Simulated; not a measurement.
# Ni10La4B8, r2SCAN: a self-consistent calculation at fixed positions

Program: an electronic-structure code (development build), plane waves with its own PAW datasets. The cell is strained, with displaced atoms. It was generated, and needn't be a real material.

## Input

Lengths are in Å, energies in eV and positions fractional. Keys for the starting density, mixing and convergence are left out.

```yaml
crystal:
  lattice:
    - [3.597873, 5.177735, 5.321012]
    - [4.712332, -2.619352, 0.04116]
    - [1.112335, 2.67646, -5.391661]
  atoms:
    - { symbol: Ni, position: [0.240897, 0.060132, 0.088521] }
    - { symbol: Ni, position: [0.737034, 0.573389, 0.595591] }
    - { symbol: Ni, position: [0.022817, 0.700212, 0.158425] }
    - { symbol: Ni, position: [0.50838, 0.201296, 0.644477] }
    - { symbol: Ni, position: [0.246821, 0.443738, 0.384375] }
    - { symbol: Ni, position: [0.779943, 0.922278, 0.908738] }
    - { symbol: Ni, position: [0.501429, 0.807018, 0.318906] }
    - { symbol: Ni, position: [0.977879, 0.297428, 0.823792] }
    - { symbol: La, position: [0.050015, 0.77236, 0.701003] }
    - { symbol: La, position: [0.532011, 0.301114, 0.202996] }
    - { symbol: La, position: [0.464817, 0.707355, 0.808991] }
    - { symbol: La, position: [0.956785, 0.196852, 0.290046] }
    - { symbol: B, position: [0.18411, 0.412599, 0.03475] }
    - { symbol: B, position: [0.690088, 0.902228, 0.534629] }
    - { symbol: B, position: [0.316996, 0.085672, 0.473076] }
    - { symbol: B, position: [0.811805, 0.591778, 0.964454] }
    - { symbol: B, position: [0.231787, 0.82815, 0.404046] }
    - { symbol: B, position: [0.726995, 0.332946, 0.87667] }
    - { symbol: B, position: [0.262227, 0.675644, 0.127631] }
    - { symbol: B, position: [0.766547, 0.166834, 0.635448] }
    - { symbol: Ni, position: [0.248496, 0.24033, 0.750802] }
    - { symbol: Ni, position: [0.756502, 0.753515, 0.258896] }
kpoints:
  mp_grid: { grid: [3, 4, 3], shift: [0.5, 0.0, 0.5] }
magnetization:
  spin_polarized: false
scf:
  occupations: { method: fermi_dirac, width: 0.1484 }
  lower_state_search: "off"
hamiltonian:
  pseudopotentials: { kind: paw }
  xc: r2scan
basis:
  ecutwfc: 500
```

## Result

- Free energy: -84772.0121 eV per cell, -3853.2733 eV per atom (its zero depends on the PAW datasets)
- Energy extrapolated to zero smearing: -84771.6751 eV per cell
- Valence electrons: 248
- k-points at the start of the run: 19
- Spin: not polarised

Electrons near each atom are the smooth valence density's integral over a sphere (radii in Å: Ni 1.38, La 1.40, B 1.15). The spheres may overlap, only waves up to 11 Å⁻¹ are summed, and the values aren't ionic charges.

| Atom | Electrons |
|---|---|
| Ni 1 | 18.23 |
| Ni 2 | 18.38 |
| Ni 3 | 18.39 |
| Ni 4 | 18.30 |
| Ni 5 | 18.34 |
| Ni 6 | 18.35 |
| Ni 7 | 18.26 |
| Ni 8 | 18.26 |
| La 9 | 8.40 |
| La 10 | 8.38 |
| La 11 | 8.36 |
| La 12 | 8.34 |
| B 13 | 3.38 |
| B 14 | 3.58 |
| B 15 | 3.47 |
| B 16 | 3.47 |
| B 17 | 3.21 |
| B 18 | 3.29 |
| B 19 | 3.34 |
| B 20 | 3.33 |
| Ni 21 | 18.11 |
| Ni 22 | 18.23 |

Long-wave Fourier components of the smooth valence density, as its integral over the cell times exp(-iG·r), in electrons:

| h k l | d, Å | Re | Im |
|---|---|---|---|
| 1 0 0 | 8.039 | 3.33 | 0.13 |
| 0 0 1 | 5.973 | 1.01 | -2.23 |
| 0 1 0 | 5.369 | 0.98 | 3.73 |
| 1 0 -1 | 5.366 | 41.2 | -5.47 |
| 1 1 0 | 4.616 | -53.5 | 1.03 |
| 1 0 1 | 4.374 | 20.6 | -0.51 |
| 1 -1 0 | 4.327 | 31.5 | -1.61 |
| 0 1 -1 | 4.083 | -23.2 | 2.35 |
| 2 0 0 | 4.019 | -22.7 | -0.72 |
| 1 1 -1 | 3.970 | -1.46 | -3.10 |
| 0 1 1 | 3.908 | 72.5 | 3.01 |
| 2 0 -1 | 3.717 | 5.58 | 6.50 |
| 1 -1 -1 | 3.641 | -2.44 | -1.04 |
| 1 1 1 | 3.401 | 9.09 | 0.52 |

This state isn't known to be the ground state.
